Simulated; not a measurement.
# Sr4F4Bi4S8, r2SCAN: a self-consistent calculation at fixed positions

Program: an electronic-structure code (development build), plane waves with its own PAW datasets. The cell is strained, with displaced atoms. It was generated, and needn't be a real material.

## Input

Lengths are in Å, energies in eV and positions fractional. Keys for the starting density, mixing and convergence are left out.

```yaml
crystal:
  lattice:
    - [8.327495, 0.001571, -0.003644]
    - [0.000786, 4.161974, -0.001515]
    - [4.157577, -0.004346, 14.10048]
  atoms:
    - { symbol: Sr, position: [0.07792, 0.269998, 0.106603] }
    - { symbol: Sr, position: [0.563274, 0.277027, 0.108363] }
    - { symbol: Sr, position: [0.434954, 0.772059, 0.898996] }
    - { symbol: Sr, position: [0.924544, 0.799751, 0.892364] }
    - { symbol: F, position: [0.373036, 0.26776, 0.994623] }
    - { symbol: F, position: [0.882562, 0.232334, 0.001294] }
    - { symbol: F, position: [0.122745, 0.744839, 0.000188] }
    - { symbol: F, position: [0.627504, 0.730928, 0.999453] }
    - { symbol: Bi, position: [0.30114, 0.224296, 0.637027] }
    - { symbol: Bi, position: [0.808733, 0.25937, 0.631351] }
    - { symbol: Bi, position: [0.181706, 0.747273, 0.364475] }
    - { symbol: Bi, position: [0.686395, 0.771148, 0.37444] }
    - { symbol: S, position: [0.442501, 0.241848, 0.377014] }
    - { symbol: S, position: [0.937131, 0.271247, 0.371565] }
    - { symbol: S, position: [0.059402, 0.739558, 0.621809] }
    - { symbol: S, position: [0.561351, 0.73383, 0.621202] }
    - { symbol: S, position: [0.217796, 0.238412, 0.80611] }
    - { symbol: S, position: [0.711514, 0.213788, 0.816174] }
    - { symbol: S, position: [0.2876, 0.767543, 0.190269] }
    - { symbol: S, position: [0.774148, 0.753869, 0.181783] }
kpoints:
  mp_grid: { grid: [3, 4, 2], shift: [0.0, 0.5, 0.5] }
magnetization:
  spin_polarized: false
scf:
  occupations: { method: fermi_dirac }
  lower_state_search: "off"
hamiltonian:
  pseudopotentials: { kind: paw }
  xc: r2scan
basis:
  ecutwfc: 500
```

## Result

- Free energy: -74377.2449 eV per cell, -3718.8622 eV per atom (its zero depends on the PAW datasets)
- Energy extrapolated to zero smearing: -74377.2440 eV per cell
- Valence electrons: 176
- k-points at the start of the run: 12
- Spin: not polarised

Electrons near each atom are the smooth valence density's integral over a sphere (radii in Å: Sr 1.40, F 0.96, Bi 1.40, S 1.32). The spheres may overlap, only waves up to 11 Å⁻¹ are summed, and the values aren't ionic charges.

| Atom | Electrons |
|---|---|
| Sr 1 | 7.97 |
| Sr 2 | 7.98 |
| Sr 3 | 8.00 |
| Sr 4 | 8.00 |
| F 5 | 6.74 |
| F 6 | 6.73 |
| F 7 | 6.73 |
| F 8 | 6.74 |
| Bi 9 | 12.66 |
| Bi 10 | 12.55 |
| Bi 11 | 12.61 |
| Bi 12 | 12.54 |
| S 13 | 5.19 |
| S 14 | 5.22 |
| S 15 | 5.21 |
| S 16 | 5.19 |
| S 17 | 5.39 |
| S 18 | 5.32 |
| S 19 | 5.38 |
| S 20 | 5.25 |

Long-wave Fourier components of the smooth valence density, as the integral over the cell of the density times exp(-iG·r), in electrons:

| h k l | d, Å | Re | Im |
|---|---|---|---|
| 0 0 1 | 14.102 | 11.3 | 0.20 |
| 1 0 0 | 7.989 | 0.10 | -0.06 |
| 1 0 1 | 7.985 | -1.04 | -0.51 |
| 0 0 2 | 7.051 | 15.7 | -0.01 |
| 1 0 -1 | 6.236 | -0.39 | -0.90 |
| 1 0 2 | 6.231 | -1.64 | 1.76 |
| 0 0 3 | 4.701 | 44.9 | -0.21 |
| 1 0 -2 | 4.672 | 0.70 | 2.60 |
| 1 0 3 | 4.668 | 2.09 | -2.71 |
| 2 0 1 | 4.164 | -0.27 | -0.15 |
| 0 1 0 | 4.162 | 2.97 | -0.02 |
| 2 0 0 | 3.994 | -16.0 | -2.47 |
| 0 1 -1 | 3.993 | -18.5 | -3.46 |
| 2 0 2 | 3.992 | 19.5 | 2.07 |

This state isn't known to be the ground state.
